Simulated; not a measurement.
# Dy4Ge8Ni4, PBE: a self-consistent calculation at fixed positions

Program: an electronic-structure code (development build), plane waves with its own PAW datasets. The cell is strained, with displaced atoms. It was generated, and needn't be a real material.

## Input

Lengths are in Å, energies in eV and positions fractional. Keys for the starting density, mixing and convergence are left out.

```yaml
crystal:
  lattice:
    - [0.257281, 9.138913, 0.061853]
    - [4.04401, 0.121273, 0.058577]
    - [2.040281, 4.575162, -8.113828]
  atoms:
    - { symbol: Dy, position: [0.702124, 0.220564, 0.586635] }
    - { symbol: Dy, position: [0.293423, 0.75441, 0.420377] }
    - { symbol: Dy, position: [0.283969, 0.987889, 0.002059] }
    - { symbol: Dy, position: [0.733032, 0.040831, 0.99196] }
    - { symbol: Ge, position: [0.930901, 0.437639, 0.151091] }
    - { symbol: Ge, position: [0.086395, 0.566116, 0.835519] }
    - { symbol: Ge, position: [0.586675, 0.590608, 0.843019] }
    - { symbol: Ge, position: [0.42367, 0.414546, 0.167285] }
    - { symbol: Ge, position: [0.34846, 0.195923, 0.61689] }
    - { symbol: Ge, position: [0.044947, 0.177544, 0.612962] }
    - { symbol: Ge, position: [0.635326, 0.806166, 0.393259] }
    - { symbol: Ge, position: [0.964322, 0.794964, 0.387957] }
    - { symbol: Ni, position: [0.584933, 0.339797, 0.29057] }
    - { symbol: Ni, position: [0.113964, 0.366162, 0.3113] }
    - { symbol: Ni, position: [0.4183, 0.647628, 0.682764] }
    - { symbol: Ni, position: [0.880409, 0.640909, 0.697111] }
kpoints:
  mp_grid: { grid: [3, 5, 3], shift: [0.5, 0.5, 0.5] }
magnetization:
  spin_polarized: false
scf:
  occupations: { method: fermi_dirac }
  lower_state_search: "off"
hamiltonian:
  pseudopotentials: { kind: paw }
  xc: pbe
basis:
  ecutwfc: 420
```

## Result

- Free energy: -100134.8762 eV per cell, -6258.4298 eV per atom (its zero depends on the PAW datasets)
- Energy extrapolated to zero smearing: -100133.2830 eV per cell
- Valence electrons: 264
- k-points at the start of the run: 23
- Spin: not polarised

Electrons near each atom are the smooth valence density's integral over a sphere (radii in Å: Dy 1.40, Ge 1.40, Ni 1.38). The spheres may overlap, only waves up to 11 Å⁻¹ are summed, and the values aren't ionic charges.

| Atom | Electrons |
|---|---|
| Dy 1 | 17.97 |
| Dy 2 | 18.04 |
| Dy 3 | 17.80 |
| Dy 4 | 17.82 |
| Ge 5 | 12.70 |
| Ge 6 | 12.76 |
| Ge 7 | 13.09 |
| Ge 8 | 13.17 |
| Ge 9 | 13.15 |
| Ge 10 | 13.05 |
| Ge 11 | 13.07 |
| Ge 12 | 13.11 |
| Ni 13 | 17.84 |
| Ni 14 | 17.86 |
| Ni 15 | 17.88 |
| Ni 16 | 17.81 |

Long-wave Fourier components of the smooth valence density, as its integral over the cell times exp(-iG·r), in electrons:

| h k l | d, Å | Re | Im |
|---|---|---|---|
| 0 0 1 | 8.171 | -30.6 | 1.61 |
| 1 0 0 | 8.010 | -11.3 | -1.15 |
| 1 0 1 | 7.927 | -9.43 | 4.69 |
| 1 0 -1 | 4.703 | 4.37 | 2.52 |
| 1 0 2 | 4.652 | 0.51 | 1.87 |
| 2 0 1 | 4.563 | -31.7 | -3.52 |
| 0 0 2 | 4.086 | -13.2 | -2.64 |
| 2 0 0 | 4.005 | 3.13 | -1.62 |
| 2 0 2 | 3.963 | 4.23 | 2.17 |
| 0 1 0 | 3.945 | -28.3 | -1.44 |
| 0 1 1 | 3.895 | -14.0 | -2.21 |
| 1 1 1 | 3.774 | 3.81 | -2.26 |
| 1 -1 0 | 3.616 | -10.3 | 1.18 |
| 1 1 0 | 3.467 | 2.90 | 2.91 |

This state isn't known to be the ground state.
